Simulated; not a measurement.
# Hg2Cl2, Hartree-Fock: a self-consistent calculation at fixed positions

Program: an electronic-structure code (development build), plane waves with its own PAW datasets. The cell is strained, with displaced atoms. It was generated, and needn't be a real material.

## Input

Lengths are in Å, energies in eV and positions fractional. Keys for the starting density, mixing and convergence are left out.

```yaml
crystal:
  lattice:
    - [-0.001215, 4.529038, -0.063158]
    - [4.44276, -0.001215, -0.098019]
    - [2.340087, 2.340791, -5.547001]
  atoms:
    - { symbol: Hg, position: [0.094166, 0.143016, 0.781926] }
    - { symbol: Hg, position: [0.948071, 0.887326, 0.213903] }
    - { symbol: Cl, position: [0.304504, 0.324473, 0.334467] }
    - { symbol: Cl, position: [0.685626, 0.713072, 0.597321] }
kpoints:
  mp_grid: { grid: [3, 3, 2], shift: [0, 0, 0] }
magnetization:
  spin_polarized: false
scf:
  occupations: { method: fermi_dirac }
hamiltonian:
  pseudopotentials: { kind: paw }
  xc: hf
basis:
  ecutwfc: 420
```

## Result

The hybrid ran on the mesh above. Its free energy and density were then corrected to a 4×5×4 mesh, by adding the change that a PBE run showed between the two meshes.

- Free energy: -29495.0921 eV per cell, -7373.7730 eV per atom (its zero depends on the PAW datasets)
- Valence electrons: 54
- k-points at the start of the run: 10
- Spin: not polarised

Electrons near each atom are the smooth valence density's integral over a sphere (radii in Å: Hg 1.40, Cl 1.28). The spheres may overlap, only waves up to 11 Å⁻¹ are summed, and the values aren't ionic charges.

| Atom | Electrons |
|---|---|
| Hg 1 | 18.64 |
| Hg 2 | 18.89 |
| Cl 3 | 6.31 |
| Cl 4 | 6.51 |

Long-wave Fourier components of the smooth valence density, as the integral over the cell of the density times exp(-iG·r), in electrons:

| h k l | d, Å | Re | Im |
|---|---|---|---|
| 0 0 1 | 5.461 | -0.27 | -1.60 |
| 1 0 1 | 4.225 | 15.0 | -3.35 |
| 0 1 1 | 4.177 | 21.6 | -2.56 |
| 1 0 0 | 4.142 | 23.6 | -3.75 |
| 0 1 0 | 4.051 | 17.7 | -1.64 |
| 1 -1 0 | 3.172 | 32.3 | 0.21 |
| 1 1 1 | 3.168 | 33.0 | -4.59 |
| 0 1 2 | 2.878 | -1.66 | 2.55 |
| 1 0 2 | 2.877 | -9.20 | 4.47 |
| 1 1 2 | 2.803 | -0.68 | -1.89 |
| 1 0 -1 | 2.799 | 0.39 | -0.32 |
| 1 -1 -1 | 2.757 | 8.30 | -0.37 |
| 0 1 -1 | 2.756 | -7.23 | -0.54 |
| 0 0 2 | 2.730 | -21.1 | -0.68 |

This state isn't known to be the ground state.
